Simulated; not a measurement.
# C4K2Ni2, BLYP: a self-consistent calculation at fixed positions

Program: an electronic-structure code (development build), plane waves with its own PAW datasets. The cell is a known structure type with other elements put in, at an estimated volume. It was generated, and needn't be a real material.

## Input

Lengths are in Å, energies in eV and positions fractional. Keys for the starting density, mixing and convergence are left out.

```yaml
crystal:
  lattice:
    - [4.816844, 0.0, 0.0]
    - [0.0, 4.816844, 0.0]
    - [0.0, 0.0, 7.463764]
  atoms:
    - { symbol: C, position: [0.1223, 0.5, 0.5] }
    - { symbol: C, position: [0.5, 0.1223, 0.0] }
    - { symbol: C, position: [0.8777, 0.5, 0.5] }
    - { symbol: C, position: [0.5, 0.8777, 0.0] }
    - { symbol: K, position: [0.0, 0.0, 0.25] }
    - { symbol: K, position: [0.0, 0.0, 0.75] }
    - { symbol: Ni, position: [0.5, 0.5, 0.0] }
    - { symbol: Ni, position: [0.5, 0.5, 0.5] }
kpoints:
  mp_grid: { grid: [4, 4, 3], shift: [0.0, 0.0, 0.0] }
magnetization:
  spin_polarized: false
scf:
  occupations: { method: fermi_dirac }
  lower_state_search: "off"
hamiltonian:
  pseudopotentials: { kind: paw }
  xc: blyp
basis:
  ecutwfc: 420
```

## Result

- Free energy: -15788.1251 eV per cell, -1973.5156 eV per atom (its zero depends on the PAW datasets)
- Energy extrapolated to zero smearing: -15787.9724 eV per cell
- Valence electrons: 70
- k-points at the start of the run: 12
- Spin: not polarised

Electrons near each atom are the smooth valence density's integral over a sphere (radii in Å: C 1.06, K 1.40, Ni 1.38). The spheres may overlap, only waves up to 11 Å⁻¹ are summed, and the values aren't ionic charges.

| Atom | Electrons |
|---|---|
| C 1 | 4.56 |
| C 2 | 4.56 |
| C 3 | 4.56 |
| C 4 | 4.56 |
| K 5 | 7.85 |
| K 6 | 7.85 |
| Ni 7 | 17.95 |
| Ni 8 | 17.95 |

Long-wave Fourier components of the smooth valence density, as its integral over the cell times exp(-iG·r), in electrons:

| h k l | d, Å | Re | Im |
|---|---|---|---|
| 0 1 0 | 4.817 | -20.2 | 0.00 |
| 1 0 0 | 4.817 | -20.2 | 0.00 |
| 0 1 1 | 4.047 | 10.5 | 0.00 |
| 0 1 -1 | 4.047 | 10.5 | 0.00 |
| 1 0 1 | 4.047 | -10.5 | 0.00 |
| 1 0 -1 | 4.047 | -10.5 | 0.00 |
| 0 0 2 | 3.732 | 29.3 | 0.00 |
| 1 1 0 | 3.406 | 32.1 | 0.00 |
| 1 -1 0 | 3.406 | 32.1 | 0.00 |
| 0 1 2 | 2.950 | -38.2 | 0.00 |
| 0 1 -2 | 2.950 | -38.2 | 0.00 |
| 1 0 2 | 2.950 | -38.2 | 0.00 |
| 1 0 -2 | 2.950 | -38.2 | 0.00 |
| 1 1 2 | 2.516 | 10.8 | 0.00 |

This state isn't known to be the ground state.
